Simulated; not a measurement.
# IrN6C6H2, PBE: a self-consistent calculation at fixed positions

Program: an electronic-structure code (development build), plane waves with its own PAW datasets. The cell is a crystal's, with a point defect. It was generated, and needn't be a real material.

## Input

Lengths are in Å, energies in eV and positions fractional. Keys for the starting density, mixing and convergence are left out.

```yaml
crystal:
  lattice:
    - [6.144428, 0.009314, 0.013987]
    - [-3.064148, 5.654425, 0.071094]
    - [0.012475, 0.08042, 5.738796]
  atoms:
    - { symbol: Ir, position: [0.99905, 0.996176, 0.003825] }
    - { symbol: "N", position: [0.375903, 0.998486, 0.322074] }
    - { symbol: "N", position: [0.999954, 0.378265, 0.325552] }
    - { symbol: "N", position: [0.625299, 0.622231, 0.320969] }
    - { symbol: "N", position: [0.996799, 0.623031, 0.681006] }
    - { symbol: "N", position: [0.624778, 0.998469, 0.674087] }
    - { symbol: "N", position: [0.374049, 0.377914, 0.679991] }
    - { symbol: C, position: [0.240598, 0.999423, 0.193353] }
    - { symbol: C, position: [0.99827, 0.236123, 0.1909] }
    - { symbol: C, position: [0.763887, 0.759489, 0.196878] }
    - { symbol: C, position: [0.996584, 0.761587, 0.804642] }
    - { symbol: C, position: [0.764718, 0.001305, 0.806328] }
    - { symbol: C, position: [0.237353, 0.236201, 0.807772] }
    - { symbol: H, position: [0.502831, 0.997162, 0.501535] }
    - { symbol: H, position: [0.999297, 0.498506, 0.501674] }
kpoints:
  mp_grid: { grid: [4, 3, 3], shift: [0.5, 0.5, 0.0] }
magnetization:
  spin_polarized: false
scf:
  occupations: { method: fermi_dirac }
  lower_state_search: "off"
hamiltonian:
  pseudopotentials: { kind: paw }
  xc: pbe
basis:
  ecutwfc: 420
```

## Result

- Free energy: -15767.3414 eV per cell, -1051.1561 eV per atom (its zero depends on the PAW datasets)
- Energy extrapolated to zero smearing: -15767.2255 eV per cell
- Valence electrons: 73
- k-points at the start of the run: 18
- Spin: not polarised

Electrons near each atom are the smooth valence density's integral over a sphere (radii in Å: Ir 1.40, N 1.02, C 1.06, H 0.66). The spheres may overlap, only waves up to 11 Å⁻¹ are summed, and the values aren't ionic charges.

| Atom | Electrons |
|---|---|
| Ir 1 | 17.82 |
| N 2 | 5.50 |
| N 3 | 5.26 |
| N 4 | 5.31 |
| N 5 | 5.39 |
| N 6 | 5.45 |
| N 7 | 5.25 |
| C 8 | 5.09 |
| C 9 | 4.61 |
| C 10 | 5.03 |
| C 11 | 4.83 |
| C 12 | 4.95 |
| C 13 | 4.91 |
| H 14 | 0.72 |
| H 15 | 0.66 |

Long-wave Fourier components of the smooth valence density, as its integral over the cell times exp(-iG·r), in electrons:

| h k l | d, Å | Re | Im |
|---|---|---|---|
| 0 0 1 | 5.737 | 7.91 | -0.29 |
| 0 1 0 | 5.657 | 18.0 | 0.48 |
| 1 0 0 | 5.406 | 17.9 | 0.28 |
| 1 -1 0 | 5.393 | 16.5 | -0.36 |
| 0 1 1 | 4.085 | 16.4 | -0.18 |
| 0 1 -1 | 3.973 | 15.8 | 0.56 |
| 1 0 1 | 3.969 | 16.1 | -0.16 |
| 1 -1 -1 | 3.948 | 17.5 | -0.28 |
| 1 -1 1 | 3.911 | 16.9 | -0.48 |
| 1 0 -1 | 3.901 | 15.9 | -0.05 |
| 1 1 0 | 3.218 | -4.53 | 0.20 |
| 1 -2 0 | 3.210 | -3.65 | -0.36 |
| 2 -1 0 | 3.072 | -3.08 | -0.16 |
| 0 0 2 | 2.869 | -11.3 | -0.37 |

This state isn't known to be the ground state.
